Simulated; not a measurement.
# Ba2WO6Fe, PBE: a self-consistent calculation at fixed positions

Program: an electronic-structure code (development build), plane waves with its own PAW datasets. The cell is a slab in vacuum. It was generated, and needn't be a real material.

## Input

Lengths are in Å, energies in eV and positions fractional. Keys for the starting density, mixing and convergence are left out.

```yaml
crystal:
  lattice:
    - [5.886157, 0.0, 0.0]
    - [3.066841, -5.000096, 0.0]
    - [0.0, 0.0, 13.62443]
  atoms:
    - { symbol: Ba, position: [0.529363, 0.553552, 0.302537] }
    - { symbol: Ba, position: [0.875705, 0.866785, 0.130811] }
    - { symbol: W, position: [0.220476, 0.19688, 0.214711] }
    - { symbol: O, position: [0.512385, 0.043342, 0.298428] }
    - { symbol: O, position: [0.044672, 0.528285, 0.294609] }
    - { symbol: O, position: [0.898377, 0.374708, 0.137054] }
    - { symbol: O, position: [0.369259, 0.893006, 0.132532] }
    - { symbol: O, position: [0.369102, 0.357545, 0.136148] }
    - { symbol: O, position: [0.059764, 0.052934, 0.298141] }
    - { symbol: Fe, position: [0.539519, 0.540332, 0.042856] }
kpoints:
  mp_grid: { grid: [4, 4, 1], shift: [0.0, 0.0, 0.0] }
magnetization:
  spin_polarized: false
scf:
  occupations: { method: fermi_dirac }
  lower_state_search: "off"
hamiltonian:
  pseudopotentials: { kind: paw }
  xc: pbe
basis:
  ecutwfc: 420
```

## Result

- Free energy: -30170.4030 eV per cell, -3017.0403 eV per atom (its zero depends on the PAW datasets)
- Energy extrapolated to zero smearing: -30170.1809 eV per cell
- Valence electrons: 86
- k-points at the start of the run: 10
- Spin: not polarised

Electrons near each atom are the smooth valence density's integral over a sphere (radii in Å: Ba 1.40, W 1.40, O 0.95, Fe 1.40). The spheres may overlap, only waves up to 11 Å⁻¹ are summed, and the values aren't ionic charges.

| Atom | Electrons |
|---|---|
| Ba 1 | 7.33 |
| Ba 2 | 7.35 |
| W 3 | 13.61 |
| O 4 | 5.67 |
| O 5 | 5.59 |
| O 6 | 5.66 |
| O 7 | 5.70 |
| O 8 | 5.68 |
| O 9 | 5.63 |
| Fe 10 | 15.06 |

Long-wave Fourier components of the smooth valence density, as its integral over the cell times exp(-iG·r), in electrons:

| h k l | d, Å | Re | Im |
|---|---|---|---|
| 0 0 1 | 13.624 | 27.8 | -63.7 |
| 0 0 2 | 6.812 | -21.6 | -23.2 |
| 1 1 0 | 5.127 | 0.14 | -13.5 |
| 1 0 0 | 5.018 | -11.2 | -9.25 |
| 0 1 0 | 5.000 | -9.52 | -6.78 |
| 1 1 1 | 4.799 | -0.32 | 1.62 |
| 1 1 -1 | 4.799 | 16.4 | -14.1 |
| 1 0 1 | 4.708 | -22.1 | 2.83 |
| 1 0 -1 | 4.708 | 0.11 | -0.36 |
| 0 1 1 | 4.694 | -20.0 | 1.43 |
| 0 1 -1 | 4.694 | -1.97 | 0.99 |
| 0 0 3 | 4.542 | 2.72 | -1.33 |
| 1 1 2 | 4.097 | 14.5 | -0.18 |
| 1 1 -2 | 4.097 | 22.2 | 0.90 |

This state isn't known to be the ground state.
